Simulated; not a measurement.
# O6Ba2MoCo, a composed functional: a self-consistent calculation at fixed positions

Program: an electronic-structure code (development build), plane waves with its own PAW datasets. The cell is strained, with displaced atoms. It was generated, and needn't be a real material.

## Input

Lengths are in Å, energies in eV and positions fractional. Keys for the starting density, mixing and convergence are left out.

```yaml
crystal:
  lattice:
    - [0.048175, 4.082203, 4.154186]
    - [4.187598, 0.083451, 4.118911]
    - [4.221184, 4.080513, 0.049865]
  atoms:
    - { symbol: O, position: [0.740723, 0.27048, 0.248727] }
    - { symbol: O, position: [0.263852, 0.733756, 0.262262] }
    - { symbol: O, position: [0.256286, 0.744837, 0.738435] }
    - { symbol: O, position: [0.73185, 0.254849, 0.738805] }
    - { symbol: O, position: [0.262752, 0.266021, 0.73253] }
    - { symbol: O, position: [0.735044, 0.741503, 0.264668] }
    - { symbol: Ba, position: [0.252374, 0.25632, 0.247385] }
    - { symbol: Ba, position: [0.751435, 0.752322, 0.753746] }
    - { symbol: Mo, position: [0.499031, 0.501172, 0.497857] }
    - { symbol: Co, position: [0.004003, 0.994874, 0.00525] }
kpoints:
  mp_grid: { grid: [4, 4, 4], shift: [0.5, 0.5, 0.5] }
magnetization:
  spin_polarized: false
scf:
  occupations: { method: fermi_dirac }
  lower_state_search: "off"
hamiltonian:
  pseudopotentials: { kind: paw }
  xc: { exchange: { rpw86: 0.51, b88: 0.49 }, correlation: lda }
basis:
  ecutwfc: 420
```

## Result

- Free energy: -25791.4859 eV per cell, -2579.1486 eV per atom (its zero depends on the PAW datasets)
- Energy extrapolated to zero smearing: -25791.4200 eV per cell
- Valence electrons: 87
- k-points at the start of the run: 32
- Spin: not polarised

Electrons near each atom are the smooth valence density's integral over a sphere (radii in Å: O 0.95, Ba 1.40, Mo 1.40, Co 1.39). The spheres may overlap, only waves up to 11 Å⁻¹ are summed, and the values aren't ionic charges.

| Atom | Electrons |
|---|---|
| O 1 | 5.70 |
| O 2 | 5.74 |
| O 3 | 5.69 |
| O 4 | 5.72 |
| O 5 | 5.72 |
| O 6 | 5.71 |
| Ba 7 | 7.39 |
| Ba 8 | 7.39 |
| Mo 9 | 13.42 |
| Co 10 | 16.34 |

Long-wave Fourier components of the smooth valence density, as its integral over the cell times exp(-iG·r), in electrons:

| h k l | d, Å | Re | Im |
|---|---|---|---|
| 1 1 1 | 4.816 | 1.62 | -0.55 |
| 1 0 0 | 4.741 | 1.66 | -0.45 |
| 0 0 1 | 4.737 | 2.27 | -0.64 |
| 0 1 0 | 4.685 | 1.71 | 0.59 |
| 0 1 1 | 4.180 | 23.5 | 0.66 |
| 1 1 0 | 4.111 | 23.6 | 0.80 |
| 1 0 1 | 4.038 | 23.6 | 0.11 |
| 1 2 1 | 2.936 | 17.5 | 1.08 |
| 1 1 2 | 2.933 | 17.5 | -1.60 |
| 1 0 -1 | 2.926 | 17.4 | 0.43 |
| 2 1 1 | 2.911 | 17.5 | -1.27 |
| 1 -1 0 | 2.876 | 17.1 | -0.56 |
| 0 1 -1 | 2.851 | 16.9 | -0.33 |
| 1 2 2 | 2.530 | 5.44 | -0.51 |

This state isn't known to be the ground state.
